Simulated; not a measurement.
# Sn2Cd2S8Li4, r2SCAN: a self-consistent calculation at fixed positions

Program: an electronic-structure code (development build), plane waves with its own PAW datasets. The cell is a crystal's, with a point defect. It was generated, and needn't be a real material.

## Input

Lengths are in Å, energies in eV and positions fractional. Keys for the starting density, mixing and convergence are left out.

```yaml
crystal:
  lattice:
    - [7.858346, 0.159747, 0.172453]
    - [0.139926, 6.837323, -0.012667]
    - [0.140655, -0.011795, 6.460468]
  atoms:
    - { symbol: Sn, position: [0.518985, 0.177239, 0.799832] }
    - { symbol: Sn, position: [0.011741, 0.847398, 0.280165] }
    - { symbol: Cd, position: [0.490598, 0.861338, 0.316144] }
    - { symbol: S, position: [0.007989, 0.153485, 0.802513] }
    - { symbol: S, position: [0.520058, 0.176573, 0.166492] }
    - { symbol: S, position: [0.986448, 0.818658, 0.665279] }
    - { symbol: Cd, position: [0.49064, 0.846315, 0.685103] }
    - { symbol: S, position: [0.002867, 0.150717, 0.1918] }
    - { symbol: S, position: [0.253337, 0.349678, 0.684106] }
    - { symbol: S, position: [0.245804, 0.683379, 0.172158] }
    - { symbol: S, position: [0.756951, 0.340197, 0.683542] }
    - { symbol: S, position: [0.751827, 0.653462, 0.176793] }
    - { symbol: Li, position: [0.280561, 0.334478, 0.302165] }
    - { symbol: Li, position: [0.248973, 0.659458, 0.825754] }
    - { symbol: Li, position: [0.765379, 0.348093, 0.316311] }
    - { symbol: Li, position: [0.747545, 0.674428, 0.807029] }
kpoints:
  mp_grid: { grid: [3, 3, 3], shift: [0.5, 0.5, 0.5] }
magnetization:
  spin_polarized: false
scf:
  occupations: { method: fermi_dirac }
  lower_state_search: "off"
hamiltonian:
  pseudopotentials: { kind: paw }
  xc: r2scan
basis:
  ecutwfc: 500
```

## Result

- Free energy: -36685.3891 eV per cell, -2292.8368 eV per atom (its zero depends on the PAW datasets)
- Energy extrapolated to zero smearing: -36685.2793 eV per cell
- Valence electrons: 128
- k-points at the start of the run: 14
- Spin: not polarised

Electrons near each atom are the smooth valence density's integral over a sphere (radii in Å: Sn 1.40, Cd 1.40, S 1.32, Li 1.40). The spheres may overlap, only waves up to 11 Å⁻¹ are summed, and the values aren't ionic charges.

| Atom | Electrons |
|---|---|
| Sn 1 | 12.58 |
| Sn 2 | 12.61 |
| Cd 3 | 18.97 |
| S 4 | 5.03 |
| S 5 | 5.50 |
| S 6 | 5.28 |
| Cd 7 | 19.08 |
| S 8 | 5.52 |
| S 9 | 5.27 |
| S 10 | 5.56 |
| S 11 | 5.37 |
| S 12 | 5.33 |
| Li 13 | 2.80 |
| Li 14 | 3.04 |
| Li 15 | 3.00 |
| Li 16 | 2.97 |

Long-wave Fourier components of the smooth valence density, as the integral over the cell of the density times exp(-iG·r), in electrons:

| h k l | d, Å | Re | Im |
|---|---|---|---|
| 1 0 0 | 7.848 | -26.6 | -0.77 |
| 0 1 0 | 6.833 | 28.6 | 20.2 |
| 0 0 1 | 6.456 | -8.92 | -0.27 |
| 1 1 0 | 5.261 | -10.5 | -8.37 |
| 1 0 1 | 5.096 | 5.01 | -12.8 |
| 1 -1 0 | 5.052 | -17.9 | 5.56 |
| 1 0 -1 | 4.882 | 8.51 | 14.2 |
| 0 1 -1 | 4.704 | -22.1 | -8.91 |
| 0 1 1 | 4.681 | 10.1 | -15.6 |
| 1 1 1 | 4.130 | 3.83 | 3.40 |
| 1 -1 1 | 4.042 | 2.24 | -14.1 |
| 1 1 -1 | 4.028 | 6.24 | 16.5 |
| 2 0 0 | 3.924 | 41.3 | 0.62 |
| 1 -1 -1 | 3.918 | 7.22 | -2.90 |

This state isn't known to be the ground state.
